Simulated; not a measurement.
# VO3La, PBE +U: a self-consistent calculation at fixed positions

Program: an electronic-structure code (development build), plane waves with its own PAW datasets. The cell is a known structure type with other elements put in, at an estimated volume. It was generated, and needn't be a real material.

## Input

Lengths are in Å, energies in eV and positions fractional. Keys for the starting density, mixing and convergence are left out.

```yaml
crystal:
  lattice:
    - [3.97479684, 0.0, 0.0]
    - [0.0, 3.97479684, 0.0]
    - [0.0, 0.0, 3.97479684]
  atoms:
    - { symbol: V, position: [0.0, 0.0, 0.0], spin: 2.0 }
    - { symbol: O, position: [0.5, 0.0, 0.0] }
    - { symbol: O, position: [0.0, 0.5, 0.0] }
    - { symbol: O, position: [0.0, 0.0, 0.5] }
    - { symbol: La, position: [0.5, 0.5, 0.5] }
kpoints:
  mp_grid: { grid: [5, 5, 5], shift: [0.0, 0.0, 0.0] }
magnetization:
  spin_polarized: true
scf:
  occupations: { method: fermi_dirac, width: 0.0403 }
hamiltonian:
  pseudopotentials: { kind: paw }
  xc: pbe
  hubbard:
    projectors: all-electron-ortho-atomic
    sites: [{ species: V, l: d, u_eff: 3.18 }]
basis:
  ecutwfc: 420
```

## Result

- Free energy: -10869.3079 eV per cell, -2173.8616 eV per atom (its zero depends on the PAW datasets)
- Energy extrapolated to zero smearing: -10869.3076 eV per cell
- Valence electrons: 42
- k-points at the start of the run: 63 (the crystal's symmetry wasn't imposed)
- Spin: collinear
- Total spin moment of the cell: about 2.0 μB

Electrons near each atom are the smooth valence density's integral over a sphere (radii in Å: V 1.40, O 0.95, La 1.40). The spheres may overlap, only waves up to 11 Å⁻¹ are summed, and the values aren't ionic charges. The spin moments are the program's own, from other spheres that don't overlap.

| Atom | Electrons | Spin moment, μB |
|---|---|---|
| V 1 | 13.00 | 1.49 |
| O 2 | 5.72 | 0.01 |
| O 3 | 5.72 | 0.01 |
| O 4 | 5.72 | 0.01 |
| La 5 | 8.05 | 0.03 |

Eigenvalues of the Hubbard occupation matrices (spin up; spin down):

- V 1 3d: 0.14 0.25 0.25 0.97 0.97; 0.08 0.08 0.10 0.22 0.22

Long-wave Fourier components of the smooth valence density, as the integral over the cell of the density times exp(-iG·r), in electrons:

| h k l | d, Å | Re | Im |
|---|---|---|---|
| 0 0 1 | 3.975 | 9.07 | 0.00 |
| 0 1 0 | 3.975 | 9.07 | 0.00 |
| 1 0 0 | 3.975 | 9.07 | 0.00 |
| 0 1 1 | 2.811 | 7.15 | 0.00 |
| 0 1 -1 | 2.811 | 7.04 | 0.00 |
| 1 0 1 | 2.811 | 7.15 | 0.00 |
| 1 0 -1 | 2.811 | 7.04 | 0.00 |
| 1 1 0 | 2.811 | 7.15 | 0.00 |
| 1 -1 0 | 2.811 | 7.04 | 0.00 |
| 1 1 1 | 2.295 | -6.38 | 0.00 |
| 1 1 -1 | 2.295 | -6.47 | 0.00 |
| 1 -1 1 | 2.295 | -6.47 | 0.00 |
| 1 -1 -1 | 2.295 | -6.47 | 0.00 |
| 0 0 2 | 1.987 | 16.0 | 0.00 |

This state isn't known to be the ground state.
